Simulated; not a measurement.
# NaScSe2, PBE: a self-consistent calculation at fixed positions

Program: an electronic-structure code (development build), plane waves with its own PAW datasets. The cell is strained, with displaced atoms. It was generated, and needn't be a real material.

## Input

Lengths are in Å, energies in eV and positions fractional. Keys for the starting density, mixing and convergence are left out.

```yaml
crystal:
  lattice:
    - [2.105548, 3.449939, -0.073992]
    - [-1.837709, 3.295302, 0.010125]
    - [-0.237432, -2.313356, 6.868713]
  atoms:
    - { symbol: Na, position: [0.0278, 0.008432, 0.032392] }
    - { symbol: Sc, position: [0.499887, 0.482198, 0.504763] }
    - { symbol: Se, position: [0.274199, 0.21011, 0.727852] }
    - { symbol: Se, position: [0.772657, 0.754896, 0.295999] }
kpoints:
  mp_grid: { grid: [5, 6, 3], shift: [0.5, 0.5, 0.5] }
magnetization:
  spin_polarized: false
scf:
  occupations: { method: fermi_dirac }
  lower_state_search: "off"
hamiltonian:
  pseudopotentials: { kind: paw }
  xc: pbe
basis:
  ecutwfc: 420
```

## Result

- Free energy: -14566.5995 eV per cell, -3641.6499 eV per atom (its zero depends on the PAW datasets)
- Energy extrapolated to zero smearing: -14566.5995 eV per cell
- Valence electrons: 52
- k-points at the start of the run: 45
- Spin: not polarised

Electrons near each atom are the smooth valence density's integral over a sphere (radii in Å: Na 1.40, Sc 1.40, Se 1.40). The spheres may overlap, only waves up to 11 Å⁻¹ are summed, and the values aren't ionic charges.

| Atom | Electrons |
|---|---|
| Na 1 | 8.27 |
| Sc 2 | 9.54 |
| Se 3 | 15.12 |
| Se 4 | 15.19 |

Long-wave Fourier components of the smooth valence density, as its integral over the cell times exp(-iG·r), in electrons:

| h k l | d, Å | Re | Im |
|---|---|---|---|
| 0 0 1 | 6.842 | -7.73 | -0.89 |
| 1 0 0 | 3.440 | -0.20 | -1.19 |
| 0 0 2 | 3.421 | -7.99 | 0.02 |
| 1 0 -1 | 3.374 | -9.13 | 2.09 |
| 1 1 -1 | 3.329 | 2.02 | -1.08 |
| 0 1 0 | 3.257 | 3.44 | -0.74 |
| 1 1 0 | 3.182 | -9.34 | 0.04 |
| 0 1 -1 | 3.104 | -8.87 | -2.17 |
| 1 0 1 | 2.840 | 32.1 | -7.11 |
| 1 1 -2 | 2.835 | 32.3 | 4.44 |
| 0 1 1 | 2.801 | 31.6 | -0.47 |
| 1 0 -2 | 2.733 | 9.08 | 1.12 |
| 1 1 1 | 2.582 | 6.88 | -3.82 |
| 0 1 -2 | 2.532 | 5.78 | 2.62 |

This state isn't known to be the ground state.
